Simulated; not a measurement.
# Rb2Cl6Mn, PBE with on-site exact exchange: a self-consistent calculation at fixed positions

Program: an electronic-structure code (development build), plane waves with its own PAW datasets. The cell is strained, with displaced atoms. It was generated, and needn't be a real material.

## Input

Lengths are in Å, energies in eV and positions fractional. Keys for the starting density, mixing and convergence are left out.

```yaml
crystal:
  lattice:
    - [0.034738, 4.901466, 4.889899]
    - [4.822891, 0.081364, 4.843273]
    - [4.892783, 4.924732, 0.011472]
  atoms:
    - { symbol: Rb, position: [0.20637, 0.236007, 0.282437] }
    - { symbol: Rb, position: [0.71651, 0.728705, 0.767748] }
    - { symbol: Cl, position: [0.780338, 0.196748, 0.232229] }
    - { symbol: Cl, position: [0.221594, 0.788771, 0.27534] }
    - { symbol: Cl, position: [0.239296, 0.730162, 0.789447] }
    - { symbol: Cl, position: [0.751211, 0.232651, 0.763171] }
    - { symbol: Cl, position: [0.244839, 0.23686, 0.709365] }
    - { symbol: Cl, position: [0.743682, 0.807828, 0.185009] }
    - { symbol: Mn, position: [0.994453, 0.010872, 0.987456] }
kpoints:
  mp_grid: { grid: [3, 3, 3], shift: [0.0, 0.5, 0.0] }
magnetization:
  spin_polarized: true
scf:
  occupations: { method: fermi_dirac }
hamiltonian:
  pseudopotentials: { kind: paw }
  xc: pbe
  hubbard:
    projectors: all-electron-ortho-atomic
    sites: [{ species: Mn, l: d, exx: { coeff: 0.32 } }]
basis:
  ecutwfc: 420
```

## Result

- Free energy: -16913.8492 eV per cell, -1879.3166 eV per atom (its zero depends on the PAW datasets)
- Energy extrapolated to zero smearing: -16913.8342 eV per cell
- Valence electrons: 75
- k-points at the start of the run: 14
- Spin: collinear
- Total spin moment of the cell: about -3.0 μB

Electrons near each atom are the smooth valence density's integral over a sphere (radii in Å: Rb 1.40, Cl 1.28, Mn 1.40). The spheres may overlap, only waves up to 11 Å⁻¹ are summed, and the values aren't ionic charges. The spin moments are the program's own, from other spheres that don't overlap.

| Atom | Electrons | Spin moment, μB |
|---|---|---|
| Rb 1 | 7.48 | 0.00 |
| Rb 2 | 7.46 | 0.00 |
| Cl 3 | 6.34 | 0.05 |
| Cl 4 | 6.17 | 0.16 |
| Cl 5 | 6.23 | 0.08 |
| Cl 6 | 6.23 | 0.12 |
| Cl 7 | 6.23 | 0.07 |
| Cl 8 | 6.26 | 0.10 |
| Mn 9 | 14.64 | -3.31 |

Eigenvalues of the Hubbard occupation matrices (spin up; spin down):

- Mn 9 3d: 0.06 0.08 0.09 0.20 0.27; 0.66 0.74 1.00 1.00 1.00

Long-wave Fourier components of the smooth valence density, as the integral over the cell of the density times exp(-iG·r), in electrons:

| h k l | d, Å | Re | Im |
|---|---|---|---|
| 1 1 1 | 5.658 | 15.6 | 1.40 |
| 0 0 1 | 5.641 | 14.8 | 1.35 |
| 1 0 0 | 5.604 | 16.0 | 0.46 |
| 0 1 0 | 5.533 | 18.3 | -1.10 |
| 1 0 1 | 4.871 | 9.63 | 3.23 |
| 1 1 0 | 4.861 | 11.4 | -1.75 |
| 0 1 1 | 4.840 | 10.4 | -0.89 |
| 1 1 2 | 3.471 | 11.7 | 7.76 |
| 2 1 1 | 3.462 | 11.7 | 3.37 |
| 1 0 -1 | 3.442 | 12.0 | 7.40 |
| 0 1 -1 | 3.420 | 12.7 | 6.53 |
| 1 2 1 | 3.417 | 12.6 | -1.94 |
| 1 -1 0 | 3.397 | 12.6 | 4.90 |
| 2 1 2 | 2.961 | 11.8 | 1.68 |

This state isn't known to be the ground state.
